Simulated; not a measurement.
# Y2Cl2Mo2O8, LDA: a self-consistent calculation at fixed positions

Program: an electronic-structure code (development build), plane waves with its own PAW datasets. The cell matches entry 4304780 of the Crystallography Open Database, at 0.982 times its volume per atom.

## Input

Lengths are in Å, energies in eV and positions fractional. Keys for the starting density, mixing and convergence are left out.

```yaml
crystal:
  lattice:
    - [5.0635028, 3.58100387, 0.0]
    - [5.0635028, -3.58100387, 0.0]
    - [1.99485175, 0.0, -6.4722917]
  atoms:
    - { symbol: "Y", position: [0.22105, 0.22105, 0.88962] }
    - { symbol: "Y", position: [0.77895, 0.77895, 0.11038] }
    - { symbol: Cl, position: [0.00979, 0.00979, 0.23778] }
    - { symbol: Cl, position: [0.99021, 0.99021, 0.76222] }
    - { symbol: Mo, position: [0.36315, 0.36315, 0.2692] }
    - { symbol: Mo, position: [0.63685, 0.63685, 0.7308] }
    - { symbol: O, position: [0.2958, 0.2958, 0.5338] }
    - { symbol: O, position: [0.7042, 0.7042, 0.4662] }
    - { symbol: O, position: [0.4583, 0.4583, 0.797] }
    - { symbol: O, position: [0.5417, 0.5417, 0.203] }
    - { symbol: O, position: [0.50958, 0.88778, 0.8468] }
    - { symbol: O, position: [0.11222, 0.49042, 0.1532] }
    - { symbol: O, position: [0.49042, 0.11222, 0.1532] }
    - { symbol: O, position: [0.88778, 0.50958, 0.8468] }
kpoints:
  mp_grid: { grid: [3, 3, 3], shift: [0.5, 0.5, 0.0] }
magnetization:
  spin_polarized: false
scf:
  occupations: { method: fermi_dirac }
  lower_state_search: "off"
hamiltonian:
  pseudopotentials: { kind: paw }
  xc: lda
basis:
  ecutwfc: 420
```

## Result

- Free energy: -23722.0292 eV per cell, -1694.4307 eV per atom (its zero depends on the PAW datasets)
- Energy extrapolated to zero smearing: -23722.0292 eV per cell
- Valence electrons: 112
- k-points at the start of the run: 10
- Spin: not polarised

Electrons near each atom are the smooth valence density's integral over a sphere (radii in Å: Y 1.40, Cl 1.28, Mo 1.40, O 0.95). The spheres may overlap, only waves up to 11 Å⁻¹ are summed, and the values aren't ionic charges.

| Atom | Electrons |
|---|---|
| Y 1 | 8.90 |
| Y 2 | 8.90 |
| Cl 3 | 6.23 |
| Cl 4 | 6.23 |
| Mo 5 | 14.68 |
| Mo 6 | 14.68 |
| O 7 | 5.76 |
| O 8 | 5.76 |
| O 9 | 5.76 |
| O 10 | 5.76 |
| O 11 | 5.76 |
| O 12 | 5.76 |
| O 13 | 5.76 |
| O 14 | 5.76 |

Long-wave Fourier components of the smooth valence density, as its integral over the cell times exp(-iG·r), in electrons:

| h k l | d, Å | Re | Im |
|---|---|---|---|
| 0 0 1 | 6.472 | 16.9 | 0.00 |
| 0 1 0 | 5.757 | -16.6 | 0.00 |
| 1 0 0 | 5.757 | -16.6 | 0.00 |
| 1 1 0 | 4.839 | -23.6 | 0.00 |
| 0 1 1 | 4.733 | -5.03 | 0.00 |
| 1 0 1 | 4.733 | -5.03 | 0.00 |
| 1 1 1 | 4.575 | 18.5 | 0.00 |
| 0 1 -1 | 3.970 | 10.3 | 0.00 |
| 1 0 -1 | 3.970 | 10.3 | 0.00 |
| 1 -1 0 | 3.581 | 44.1 | 0.00 |
| 1 1 -1 | 3.422 | -28.0 | 0.00 |
| 0 0 2 | 3.236 | -26.9 | 0.00 |
| 1 1 2 | 3.153 | -5.53 | 0.00 |
| 1 -1 1 | 3.133 | -6.70 | 0.00 |

This state isn't known to be the ground state.
